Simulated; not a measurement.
# P6Zn6Pr2, r2SCAN: a self-consistent calculation at fixed positions

Program: an electronic-structure code (development build), plane waves with its own PAW datasets. The cell is strained, with displaced atoms. It was generated, and needn't be a real material.

## Input

Lengths are in Å, energies in eV and positions fractional. Keys for the starting density, mixing and convergence are left out.

```yaml
crystal:
  lattice:
    - [2.059609, 3.678405, 0.008161]
    - [-2.062074, 3.679828, 0.040394]
    - [-0.159183, 0.138443, 19.900812]
  atoms:
    - { symbol: P, position: [0.439733, 0.282208, 0.578141] }
    - { symbol: P, position: [0.690413, 0.670653, 0.09472] }
    - { symbol: P, position: [0.319611, 0.342385, 0.909881] }
    - { symbol: P, position: [0.645054, 0.691001, 0.412843] }
    - { symbol: Zn, position: [0.371859, 0.29981, 0.135244] }
    - { symbol: Zn, position: [0.706468, 0.630876, 0.64151] }
    - { symbol: Zn, position: [0.36635, 0.304818, 0.37032] }
    - { symbol: Zn, position: [0.657421, 0.683286, 0.863987] }
    - { symbol: Zn, position: [0.351789, 0.322584, 0.757] }
    - { symbol: Zn, position: [0.632519, 0.650648, 0.244127] }
    - { symbol: P, position: [0.326069, 0.340806, 0.251557] }
    - { symbol: P, position: [0.612572, 0.723838, 0.759126] }
    - { symbol: Pr, position: [0.045591, 0.97416, 0.99911] }
    - { symbol: Pr, position: [0.993733, 0.997704, 0.505292] }
kpoints:
  mp_grid: { grid: [5, 5, 1], shift: [0.0, 0.0, 0.5] }
magnetization:
  spin_polarized: false
scf:
  occupations: { method: fermi_dirac }
  lower_state_search: standard
hamiltonian:
  pseudopotentials: { kind: paw }
  xc: r2scan
basis:
  ecutwfc: 500
```

## Result

- Free energy: -38411.5376 eV per cell, -2743.6813 eV per atom (its zero depends on the PAW datasets)
- Energy extrapolated to zero smearing: -38411.2072 eV per cell
- Valence electrons: 128
- k-points at the start of the run: 13
- Spin: not polarised

Electrons near each atom are the smooth valence density's integral over a sphere (radii in Å: P 1.39, Zn 1.40, Pr 1.40). The spheres may overlap, only waves up to 11 Å⁻¹ are summed, and the values aren't ionic charges.

| Atom | Electrons |
|---|---|
| P 1 | 4.64 |
| P 2 | 4.53 |
| P 3 | 4.55 |
| P 4 | 4.51 |
| Zn 5 | 11.28 |
| Zn 6 | 11.06 |
| Zn 7 | 11.25 |
| Zn 8 | 11.47 |
| Zn 9 | 11.30 |
| Zn 10 | 11.25 |
| P 11 | 4.71 |
| P 12 | 4.95 |
| Pr 13 | 10.34 |
| Pr 14 | 10.47 |

Long-wave Fourier components of the smooth valence density, as its integral over the cell times exp(-iG·r), in electrons:

| h k l | d, Å | Re | Im |
|---|---|---|---|
| 0 0 1 | 19.898 | 0.89 | 0.71 |
| 0 0 2 | 9.949 | -6.28 | 0.51 |
| 0 0 3 | 6.633 | -4.85 | -0.75 |
| 0 0 4 | 4.974 | -2.11 | 0.37 |
| 0 0 5 | 3.979 | 3.75 | 0.76 |
| 1 1 0 | 3.679 | -18.2 | -0.08 |
| 1 1 1 | 3.626 | 5.05 | -4.29 |
| 1 1 -1 | 3.609 | -8.08 | 0.56 |
| 0 1 0 | 3.596 | -17.3 | -1.42 |
| 1 0 0 | 3.595 | -27.1 | 1.37 |
| 0 1 1 | 3.552 | -8.25 | 2.18 |
| 1 0 -1 | 3.542 | 7.42 | -6.67 |
| 1 0 1 | 3.533 | -9.12 | 0.05 |
| 0 1 -1 | 3.526 | 8.80 | 3.32 |

This state isn't known to be the ground state.
